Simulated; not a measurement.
# TiNaS2, PBE: a self-consistent calculation at fixed positions

Program: an electronic-structure code (development build), plane waves with its own PAW datasets. The cell is strained, with displaced atoms. It was generated, and needn't be a real material.

## Input

Lengths are in Å, energies in eV and positions fractional. Keys for the starting density, mixing and convergence are left out.

```yaml
crystal:
  lattice:
    - [1.773116, 3.0274, -0.014086]
    - [-1.780899, 3.031894, 0.003121]
    - [-1.812331, 0.999606, 6.95673]
  atoms:
    - { symbol: Ti, position: [0.005978, 0.082826, 0.97513] }
    - { symbol: Na, position: [0.478135, 0.012488, 0.49356] }
    - { symbol: S, position: [0.288524, 0.465732, 0.800372] }
    - { symbol: S, position: [0.751639, 0.46518, 0.160363] }
kpoints:
  mp_grid: { grid: [6, 6, 3], shift: [0.5, 0.0, 0.0] }
magnetization:
  spin_polarized: false
scf:
  occupations: { method: fermi_dirac }
  lower_state_search: "off"
hamiltonian:
  pseudopotentials: { kind: paw }
  xc: pbe
basis:
  ecutwfc: 420
```

## Result

- Free energy: -5794.2139 eV per cell, -1448.5535 eV per atom (its zero depends on the PAW datasets)
- Energy extrapolated to zero smearing: -5794.1606 eV per cell
- Valence electrons: 33
- k-points at the start of the run: 54
- Spin: not polarised

Electrons near each atom are the smooth valence density's integral over a sphere (radii in Å: Ti 1.40, Na 1.40, S 1.32). The spheres may overlap, only waves up to 11 Å⁻¹ are summed, and the values aren't ionic charges.

| Atom | Electrons |
|---|---|
| Ti 1 | 11.57 |
| Na 2 | 8.23 |
| S 3 | 5.59 |
| S 4 | 5.63 |

Long-wave Fourier components of the smooth valence density, as its integral over the cell times exp(-iG·r), in electrons:

| h k l | d, Å | Re | Im |
|---|---|---|---|
| 0 0 1 | 6.950 | 6.74 | 1.89 |
| 0 0 2 | 3.475 | 10.5 | 1.99 |
| 0 1 1 | 3.039 | -2.02 | -3.24 |
| 1 0 0 | 3.025 | 0.15 | -1.11 |
| 1 1 0 | 3.000 | 0.18 | -4.24 |
| 1 0 -1 | 2.946 | 8.87 | 0.51 |
| 0 1 0 | 2.939 | 7.76 | -5.31 |
| 1 1 1 | 2.906 | 8.89 | -3.12 |
| 0 1 2 | 2.652 | 15.1 | -0.20 |
| 1 0 1 | 2.628 | 16.1 | 1.89 |
| 1 1 -1 | 2.623 | 15.0 | -4.30 |
| 1 0 -2 | 2.480 | -2.58 | -1.53 |
| 0 1 -1 | 2.464 | -2.74 | -3.36 |
| 1 1 2 | 2.447 | -2.78 | -3.36 |

This state isn't known to be the ground state.
